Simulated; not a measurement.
# Ti2O4, r2SCAN with spin-orbit coupling: a self-consistent calculation at fixed positions

Program: an electronic-structure code (development build), plane waves with its own PAW datasets. The cell is strained, with displaced atoms. It was generated, and needn't be a real material.

## Input

Lengths are in Å, energies in eV and positions fractional. Keys for the starting density, mixing and convergence are left out.

```yaml
crystal:
  lattice:
    - [-1.82817142, 1.92748827, 4.71881116]
    - [1.91126908, -1.83213505, 4.71393987]
    - [1.82386989, 1.82783352, -4.68091052]
  atoms:
    - { symbol: Ti, position: [0.99793957, 0.99951688, 0.99675872], spin: 1, spin_axis: [0.34117, 0.34191, -0.87561] }
    - { symbol: Ti, position: [0.75019529, 0.25032104, 0.49884926], spin: 1, spin_axis: [0.34117, 0.34191, -0.87561] }
    - { symbol: O, position: [0.17874929, 0.17578817, 0.00163335] }
    - { symbol: O, position: [0.92635933, 0.42749702, 0.50300148] }
    - { symbol: O, position: [0.57112089, 0.07277073, 0.50186578] }
    - { symbol: O, position: [0.81729519, 0.82481405, 0.9979451] }
kpoints:
  mp_grid: { grid: [5, 5, 7], shift: [0.5, 0.0, 0.5] }
magnetization:
  noncollinear: true
  spin_orbit: true
scf:
  occupations: { method: fermi_dirac, width: 0.0206 }
hamiltonian:
  pseudopotentials: { kind: paw_fr }
  xc: r2scan
basis:
  ecutwfc: 500
```

## Result

- Free energy: -7285.6625 eV per cell, -1214.2771 eV per atom (its zero depends on the PAW datasets)
- Energy extrapolated to zero smearing: -7285.6625 eV per cell
- Valence electrons: 48
- k-points at the start of the run: 175
- Spin: spinor wavefunctions, with every site's spin moment under 0.01 μB

Electrons near each atom are the smooth valence density's integral over a sphere (radii in Å: Ti 1.40, O 0.95). The spheres may overlap, only waves up to 11 Å⁻¹ are summed, and the values aren't ionic charges.

| Atom | Electrons |
|---|---|
| Ti 1 | 13.22 |
| Ti 2 | 13.23 |
| O 3 | 5.98 |
| O 4 | 6.00 |
| O 5 | 5.95 |
| O 6 | 5.97 |

Long-wave Fourier components of the smooth valence density, as its integral over the cell times exp(-iG·r), in electrons:

| h k l | d, Å | Re | Im |
|---|---|---|---|
| 1 1 -1 | 4.715 | 0.00 | 0.14 |
| 1 0 0 | 3.513 | 12.1 | 12.5 |
| 0 1 0 | 3.494 | 12.4 | -12.3 |
| 0 1 -1 | 3.464 | 12.4 | 12.1 |
| 1 0 -1 | 3.451 | 12.2 | -12.2 |
| 1 -1 0 | 2.651 | -0.01 | 0.13 |
| 0 0 1 | 2.644 | 0.00 | 0.23 |
| 2 1 -1 | 2.435 | -1.94 | 1.55 |
| 1 2 -1 | 2.426 | -1.45 | -1.73 |
| 1 2 -2 | 2.387 | -2.07 | 1.47 |
| 2 1 -2 | 2.384 | -1.17 | -1.86 |
| 2 2 -2 | 2.358 | 7.59 | -0.29 |
| 1 1 0 | 2.333 | 2.37 | -0.01 |
| 2 0 -1 | 2.313 | 2.23 | -0.28 |

This state isn't known to be the ground state.
